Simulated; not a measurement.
# H4, PBE: a self-consistent calculation at fixed positions

Program: an electronic-structure code (development build), plane waves with its own PAW datasets. The cell is disordered. It was generated, and needn't be a real material.

## Input

Lengths are in Å, energies in eV and positions fractional. Keys for the starting density, mixing and convergence are left out.

```yaml
crystal:
  lattice:
    - [2.513324, 0.475653, -0.009782]
    - [-0.006731, 2.942182, -0.123126]
    - [-0.57946, -0.555727, 3.329503]
  atoms:
    - { symbol: H, position: [0.96959, 0.029827, 0.129697] }
    - { symbol: H, position: [0.566193, 0.082983, 0.536558] }
    - { symbol: H, position: [0.184251, 0.670655, 0.669554] }
    - { symbol: H, position: [0.458656, 0.521427, 0.194814] }
kpoints:
  mp_grid: { grid: [7, 6, 5], shift: [0.0, 0.0, 0.5] }
magnetization:
  spin_polarized: false
scf:
  occupations: { method: fermi_dirac }
  lower_state_search: "off"
hamiltonian:
  pseudopotentials: { kind: paw }
  xc: pbe
basis:
  ecutwfc: 420
```

## Result

- Free energy: -57.7180 eV per cell, -14.4295 eV per atom (its zero depends on the PAW datasets)
- Energy extrapolated to zero smearing: -57.7080 eV per cell
- Valence electrons: 4
- k-points at the start of the run: 106
- Spin: not polarised

Electrons near each atom are the smooth valence density's integral over a sphere (radii in Å: H 0.66). The spheres may overlap, only waves up to 11 Å⁻¹ are summed, and the values aren't ionic charges.

| Atom | Electrons |
|---|---|
| H 1 | 0.43 |
| H 2 | 0.44 |
| H 3 | 0.44 |
| H 4 | 0.44 |

Long-wave Fourier components of the smooth valence density, as its integral over the cell times exp(-iG·r), in electrons:

| h k l | d, Å | Re | Im |
|---|---|---|---|
| 0 0 1 | 3.306 | -0.26 | -0.34 |
| 0 1 0 | 2.852 | 0.21 | 0.19 |
| 1 0 0 | 2.478 | -0.23 | -0.27 |
| 0 1 -1 | 2.370 | 0.19 | 0.00 |
| 1 0 -1 | 2.167 | 0.16 | -0.11 |
| 1 1 0 | 2.026 | 0.68 | 0.56 |
| 0 1 1 | 1.996 | -0.33 | 0.00 |
| 1 1 -1 | 1.972 | 0.61 | 0.04 |
| 1 0 1 | 1.839 | 0.46 | 0.13 |
| 1 -1 0 | 1.746 | -0.05 | 0.16 |
| 0 0 2 | 1.653 | -0.10 | -0.57 |
| 1 1 1 | 1.556 | 0.10 | -0.42 |
| 1 -1 -1 | 1.553 | 0.31 | 0.51 |
| 0 1 -2 | 1.550 | 0.22 | -0.11 |

This state isn't known to be the ground state.
